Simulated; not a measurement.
# YbK2Cl6, PBE: a self-consistent calculation at fixed positions

Program: an electronic-structure code (development build), plane waves with its own PAW datasets. The cell is a known structure type with other elements put in, then strained and with its atoms displaced. It was generated, and needn't be a real material.

## Input

Lengths are in Å, energies in eV and positions fractional. Keys for the starting density, mixing and convergence are left out.

```yaml
crystal:
  lattice:
    - [-0.001645, 5.054985, 5.051955]
    - [5.047423, -0.00306, 5.05337]
    - [5.045315, 5.054293, -0.000952]
  atoms:
    - { symbol: Yb, position: [0.001827, 0.980213, 0.019033] }
    - { symbol: K, position: [0.26391, 0.22952, 0.256072] }
    - { symbol: K, position: [0.76829, 0.748915, 0.736299] }
    - { symbol: Cl, position: [0.75026, 0.225131, 0.244113] }
    - { symbol: Cl, position: [0.236383, 0.775001, 0.248806] }
    - { symbol: Cl, position: [0.217833, 0.77184, 0.774135] }
    - { symbol: Cl, position: [0.780408, 0.224371, 0.759969] }
    - { symbol: Cl, position: [0.230949, 0.238035, 0.767578] }
    - { symbol: Cl, position: [0.761603, 0.782591, 0.222588] }
kpoints:
  mp_grid: { grid: [3, 3, 3], shift: [0.0, 0.5, 0.5] }
magnetization:
  spin_polarized: false
scf:
  occupations: { method: fermi_dirac }
  lower_state_search: "off"
hamiltonian:
  pseudopotentials: { kind: paw }
  xc: pbe
basis:
  ecutwfc: 420
```

## Result

- Free energy: -23360.6916 eV per cell, -2595.6324 eV per atom (its zero depends on the PAW datasets)
- Energy extrapolated to zero smearing: -23360.5098 eV per cell
- Valence electrons: 84
- k-points at the start of the run: 14
- Spin: not polarised

Electrons near each atom are the smooth valence density's integral over a sphere (radii in Å: Yb 1.40, K 1.40, Cl 1.28). The spheres may overlap, only waves up to 11 Å⁻¹ are summed, and the values aren't ionic charges.

| Atom | Electrons |
|---|---|
| Yb 1 | 22.71 |
| K 2 | 7.78 |
| K 3 | 7.77 |
| Cl 4 | 6.25 |
| Cl 5 | 6.27 |
| Cl 6 | 6.29 |
| Cl 7 | 6.22 |
| Cl 8 | 6.21 |
| Cl 9 | 6.35 |

Long-wave Fourier components of the smooth valence density, as its integral over the cell times exp(-iG·r), in electrons:

| h k l | d, Å | Re | Im |
|---|---|---|---|
| 0 1 0 | 5.836 | 27.1 | 2.54 |
| 1 0 0 | 5.834 | 25.2 | -0.21 |
| 0 0 1 | 5.833 | 23.2 | -2.54 |
| 1 1 1 | 5.832 | 23.8 | -0.11 |
| 1 0 1 | 5.056 | 17.7 | 0.37 |
| 1 1 0 | 5.053 | 17.8 | 3.87 |
| 0 1 1 | 5.047 | 18.0 | -1.33 |
| 0 1 -1 | 3.575 | 20.7 | 5.99 |
| 1 -1 0 | 3.573 | 21.1 | -3.94 |
| 2 1 1 | 3.573 | 20.9 | 0.73 |
| 1 2 1 | 3.571 | 21.1 | 2.25 |
| 1 0 -1 | 3.571 | 21.0 | -1.00 |
| 1 1 2 | 3.571 | 20.9 | -0.95 |
| 1 -1 1 | 3.049 | 14.9 | -3.65 |

This state isn't known to be the ground state.
